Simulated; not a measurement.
# Be, r2SCAN: a self-consistent calculation at fixed positions

Program: an electronic-structure code (development build), plane waves with its own PAW datasets. The cell is a known structure type with other elements put in, then strained and with its atoms displaced. It was generated, and needn't be a real material.

## Input

Lengths are in Å, energies in eV and positions fractional. Keys for the starting density, mixing and convergence are left out.

```yaml
crystal:
  lattice:
    - [-1.378478, 1.381208, 1.13544]
    - [1.379799, -1.381625, 1.13755]
    - [1.386225, 1.389372, -1.135946]
  atoms:
    - { symbol: Be, position: [0.066286, 0.90711, 0.996113] }
kpoints:
  mp_grid: { grid: [10, 10, 9], shift: [0.0, 0.5, 0.0] }
magnetization:
  spin_polarized: false
scf:
  occupations: { method: gaussian, width: 0.0244 }
  lower_state_search: "off"
hamiltonian:
  pseudopotentials: { kind: paw }
  xc: r2scan
basis:
  ecutwfc: 500
```

## Result

- Free energy: -93.1679 eV per cell, -93.1679 eV per atom (its zero depends on the PAW datasets)
- Energy extrapolated to zero smearing: -93.1679 eV per cell
- Valence electrons: 2
- k-points at the start of the run: 450
- Spin: not polarised

Electrons near each atom are the smooth valence density's integral over a sphere (radii in Å: Be 1.31). The spheres may overlap, only waves up to 11 Å⁻¹ are summed, and the values aren't ionic charges.

| Atom | Electrons |
|---|---|
| Be 1 | 2.18 |

Long-wave Fourier components of the smooth valence density, as its integral over the cell times exp(-iG·r), in electrons:

| h k l | d, Å | Re | Im |
|---|---|---|---|
| 0 0 1 | 1.963 | 0.03 | 0.00 |
| 0 1 -1 | 1.758 | -0.05 | -0.03 |
| 0 1 0 | 1.757 | -0.05 | -0.03 |
| 1 0 0 | 1.757 | -0.06 | 0.02 |
| 1 0 -1 | 1.755 | -0.06 | 0.03 |
| 1 -1 1 | 1.385 | -0.02 | 0.03 |
| 1 -1 -1 | 1.383 | -0.02 | 0.03 |
| 1 1 -1 | 1.137 | -0.03 | 0.00 |
| 1 0 1 | 1.090 | -0.02 | 0.01 |
| 0 1 -2 | 1.089 | -0.02 | -0.01 |
| 0 1 1 | 1.089 | -0.02 | -0.01 |
| 1 0 -2 | 1.088 | -0.02 | 0.01 |
| 1 -2 1 | 1.086 | 0.00 | 0.02 |
| 1 -2 0 | 1.085 | 0.00 | 0.02 |

This state isn't known to be the ground state.
